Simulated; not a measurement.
# Ir4Sb12, r2SCAN: a self-consistent calculation at fixed positions

Program: an electronic-structure code (development build), plane waves with its own PAW datasets. The cell is strained, with displaced atoms. It was generated, and needn't be a real material.

## Input

Lengths are in Å, energies in eV and positions fractional. Keys for the starting density, mixing and convergence are left out.

```yaml
crystal:
  lattice:
    - [-4.63279, 4.822769, 4.856436]
    - [4.572924, -4.699084, 4.672884]
    - [4.614059, 4.680354, -4.73275]
  atoms:
    - { symbol: Ir, position: [0.521273, 0.565916, 0.519542] }
    - { symbol: Ir, position: [0.986992, 0.937746, 0.410202] }
    - { symbol: Ir, position: [0.449899, 0.018971, 0.94543] }
    - { symbol: Ir, position: [0.97216, 0.536173, 0.069847] }
    - { symbol: Sb, position: [0.525761, 0.183075, 0.372433] }
    - { symbol: Sb, position: [0.828173, 0.184267, 0.695322] }
    - { symbol: Sb, position: [0.505193, 0.864271, 0.683638] }
    - { symbol: Sb, position: [0.21728, 0.841223, 0.356771] }
    - { symbol: Sb, position: [0.360504, 0.501576, 0.177593] }
    - { symbol: Sb, position: [0.652108, 0.789506, 0.167296] }
    - { symbol: Sb, position: [0.643025, 0.473731, 0.837795] }
    - { symbol: Sb, position: [0.302996, 0.194408, 0.859876] }
    - { symbol: Sb, position: [0.158065, 0.339117, 0.503661] }
    - { symbol: Sb, position: [0.126964, 0.650484, 0.817909] }
    - { symbol: Sb, position: [0.817814, 0.632865, 0.511179] }
    - { symbol: Sb, position: [0.834025, 0.348451, 0.204711] }
kpoints:
  mp_grid: { grid: [3, 3, 3], shift: [0.5, 0.0, 0.5] }
magnetization:
  spin_polarized: false
scf:
  occupations: { method: fermi_dirac, width: 0.0237 }
  lower_state_search: "off"
hamiltonian:
  pseudopotentials: { kind: paw }
  xc: r2scan
basis:
  ecutwfc: 500
```

## Result

- Free energy: -125779.6265 eV per cell, -7861.2267 eV per atom (its zero depends on the PAW datasets)
- Energy extrapolated to zero smearing: -125779.6220 eV per cell
- Valence electrons: 248
- k-points at the start of the run: 14
- Spin: not polarised

Electrons near each atom are the smooth valence density's integral over a sphere (radii in Å: Ir 1.40, Sb 1.40). The spheres may overlap, only waves up to 11 Å⁻¹ are summed, and the values aren't ionic charges.

| Atom | Electrons |
|---|---|
| Ir 1 | 16.44 |
| Ir 2 | 16.17 |
| Ir 3 | 16.35 |
| Ir 4 | 16.40 |
| Sb 5 | 13.03 |
| Sb 6 | 13.01 |
| Sb 7 | 13.53 |
| Sb 8 | 13.58 |
| Sb 9 | 13.32 |
| Sb 10 | 13.25 |
| Sb 11 | 13.16 |
| Sb 12 | 13.40 |
| Sb 13 | 12.99 |
| Sb 14 | 13.02 |
| Sb 15 | 13.33 |
| Sb 16 | 13.29 |

Long-wave Fourier components of the smooth valence density, as the integral over the cell of the density times exp(-iG·r), in electrons:

| h k l | d, Å | Re | Im |
|---|---|---|---|
| 1 0 0 | 6.816 | -16.8 | 3.93 |
| 1 0 -1 | 6.655 | -12.0 | 7.86 |
| 0 1 -1 | 6.641 | -17.2 | -14.3 |
| 1 -1 0 | 6.617 | -13.6 | -15.3 |
| 0 0 1 | 6.592 | -16.4 | -4.26 |
| 0 1 0 | 6.571 | -22.5 | 7.37 |
| 1 1 -1 | 4.763 | -41.8 | 11.0 |
| 1 -1 1 | 4.750 | -35.8 | -14.9 |
| 1 -1 -1 | 4.593 | -31.1 | -0.95 |
| 2 0 -1 | 3.917 | -15.1 | 14.4 |
| 2 -1 0 | 3.905 | -12.5 | -6.62 |
| 1 0 1 | 3.878 | -4.48 | -16.1 |
| 1 1 0 | 3.877 | -12.7 | -10.4 |
| 1 1 -2 | 3.845 | -12.6 | -16.1 |

This state isn't known to be the ground state.
